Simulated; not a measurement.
# Co3Y3Ge2Ni, PBE with spin-orbit coupling: a self-consistent calculation at fixed positions

Program: an electronic-structure code (development build), plane waves with its own PAW datasets. The cell is a known structure type with other elements put in, at an estimated volume. It was generated, and needn't be a real material.

## Input

Lengths are in Å, energies in eV and positions fractional. Keys for the starting density, mixing and convergence are left out.

```yaml
crystal:
  lattice:
    - [3.430881, 5.942459, 0.0]
    - [-3.430881, 5.942459, 0.0]
    - [0.0, 0.0, 4.104851]
  atoms:
    - { symbol: Co, position: [0.2268, 0.7732, 0.5] }
    - { symbol: Co, position: [0.7732, 0.0, 0.5] }
    - { symbol: Co, position: [0.0, 0.2268, 0.5] }
    - { symbol: "Y", position: [0.5963, 0.4037, 0.0] }
    - { symbol: "Y", position: [0.4037, 0.0, 0.0] }
    - { symbol: "Y", position: [0.0, 0.5963, 0.0] }
    - { symbol: Ge, position: [0.33333, 0.33334, 0.5] }
    - { symbol: Ge, position: [0.66667, 0.66666, 0.5] }
    - { symbol: Ni, position: [0.0, 0.0, 0.0] }
kpoints:
  mp_grid: { grid: [3, 3, 5], shift: [0.0, 0.0, 0.0] }
magnetization:
  noncollinear: true
  spin_orbit: true
scf:
  occupations: { method: fermi_dirac }
hamiltonian:
  pseudopotentials: { kind: paw_fr }
  xc: pbe
basis:
  ecutwfc: 420
```

## Result

- Free energy: -41361.2593 eV per cell, -4595.6955 eV per atom (its zero depends on the PAW datasets)
- Energy extrapolated to zero smearing: -41361.0809 eV per cell
- Valence electrons: 130
- k-points at the start of the run: 9
- Spin: spinor wavefunctions, with every site's spin moment under 0.01 μB

Electrons near each atom are the smooth valence density's integral over a sphere (radii in Å: Co 1.39, Y 1.40, Ge 1.40, Ni 1.38). The spheres may overlap, only waves up to 11 Å⁻¹ are summed, and the values aren't ionic charges.

| Atom | Electrons |
|---|---|
| Co 1 | 16.42 |
| Co 2 | 16.42 |
| Co 3 | 16.42 |
| Y 4 | 8.92 |
| Y 5 | 8.92 |
| Y 6 | 8.92 |
| Ge 7 | 13.07 |
| Ge 8 | 13.07 |
| Ni 9 | 17.64 |

Long-wave Fourier components of the smooth valence density, as its integral over the cell times exp(-iG·r), in electrons:

| h k l | d, Å | Re | Im |
|---|---|---|---|
| 0 1 0 | 5.942 | 18.6 | 0.00 |
| 1 0 0 | 5.942 | 18.6 | 0.00 |
| 1 1 0 | 5.942 | 18.6 | 0.00 |
| 0 0 1 | 4.105 | -29.0 | 0.00 |
| 1 2 0 | 3.431 | 18.5 | 10.2 |
| 1 -1 0 | 3.431 | 18.5 | 10.2 |
| 2 1 0 | 3.431 | 18.5 | -10.2 |
| 0 1 1 | 3.377 | 3.66 | 0.00 |
| 0 1 -1 | 3.377 | 3.66 | 0.00 |
| 1 0 1 | 3.377 | 3.66 | 0.00 |
| 1 0 -1 | 3.377 | 3.66 | 0.00 |
| 1 1 1 | 3.377 | 3.66 | 0.00 |
| 1 1 -1 | 3.377 | 3.66 | 0.00 |
| 0 2 0 | 2.971 | 1.17 | 0.00 |

This state isn't known to be the ground state.
